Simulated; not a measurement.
# Se2B8Na4, PBE: a self-consistent calculation at fixed positions

Program: an electronic-structure code (development build), plane waves with its own PAW datasets. The cell is a known structure type with other elements put in, then strained and with its atoms displaced. It was generated, and needn't be a real material.

## Input

Lengths are in Å, energies in eV and positions fractional. Keys for the starting density, mixing and convergence are left out.

```yaml
crystal:
  lattice:
    - [-2.921925, -0.023946, 4.94692]
    - [2.906773, -0.019342, 4.937827]
    - [2.919102, 6.123701, -0.031359]
  atoms:
    - { symbol: Se, position: [0.120337, 0.121862, 0.245494] }
    - { symbol: Se, position: [0.883386, 0.874039, 0.757382] }
    - { symbol: B, position: [0.302476, 0.140326, 0.094596] }
    - { symbol: B, position: [0.145127, 0.294462, 0.398873] }
    - { symbol: B, position: [0.262212, 0.793084, 0.402671] }
    - { symbol: B, position: [0.791396, 0.26997, 0.102406] }
    - { symbol: B, position: [0.691731, 0.863268, 0.891852] }
    - { symbol: B, position: [0.854506, 0.703924, 0.594583] }
    - { symbol: B, position: [0.732234, 0.195564, 0.598953] }
    - { symbol: B, position: [0.200621, 0.741576, 0.907206] }
    - { symbol: Na, position: [0.441689, 0.438445, 0.250805] }
    - { symbol: Na, position: [0.804848, 0.808809, 0.251348] }
    - { symbol: Na, position: [0.564173, 0.562041, 0.749553] }
    - { symbol: Na, position: [0.187829, 0.197645, 0.741872] }
kpoints:
  mp_grid: { grid: [4, 4, 3], shift: [0.0, 0.5, 0.0] }
magnetization:
  spin_polarized: false
scf:
  occupations: { method: fermi_dirac }
  lower_state_search: "off"
hamiltonian:
  pseudopotentials: { kind: paw }
  xc: pbe
basis:
  ecutwfc: 420
```

## Result

- Free energy: -18084.4749 eV per cell, -1291.7482 eV per atom (its zero depends on the PAW datasets)
- Energy extrapolated to zero smearing: -18084.3499 eV per cell
- Valence electrons: 92
- k-points at the start of the run: 24
- Spin: not polarised

Electrons near each atom are the smooth valence density's integral over a sphere (radii in Å: Se 1.40, B 1.15, Na 1.40). The spheres may overlap, only waves up to 11 Å⁻¹ are summed, and the values aren't ionic charges.

| Atom | Electrons |
|---|---|
| Se 1 | 17.40 |
| Se 2 | 17.50 |
| B 3 | 3.14 |
| B 4 | 3.28 |
| B 5 | 3.23 |
| B 6 | 3.38 |
| B 7 | 3.32 |
| B 8 | 3.13 |
| B 9 | 3.39 |
| B 10 | 3.49 |
| Na 11 | 8.83 |
| Na 12 | 8.77 |
| Na 13 | 8.79 |
| Na 14 | 8.79 |

Long-wave Fourier components of the smooth valence density, as its integral over the cell times exp(-iG·r), in electrons:

| h k l | d, Å | Re | Im |
|---|---|---|---|
| 0 0 1 | 6.121 | 0.45 | -0.03 |
| 1 1 0 | 4.942 | 0.62 | -0.13 |
| 1 0 -1 | 4.660 | 12.4 | -0.21 |
| 0 1 0 | 4.645 | 12.3 | 0.17 |
| 1 0 0 | 4.641 | 12.6 | 0.17 |
| 0 1 1 | 4.635 | -11.9 | 0.19 |
| 1 1 -1 | 3.862 | 8.33 | 0.60 |
| 1 1 1 | 3.829 | -7.46 | -0.17 |
| 1 0 -2 | 3.177 | -11.5 | -0.62 |
| 0 1 -1 | 3.170 | 13.0 | 0.61 |
| 0 1 2 | 3.160 | -14.4 | 0.13 |
| 1 0 1 | 3.159 | -11.6 | 0.70 |
| 0 0 2 | 3.061 | -44.7 | -0.08 |
| 1 -1 -1 | 2.914 | -0.16 | -0.24 |

This state isn't known to be the ground state.
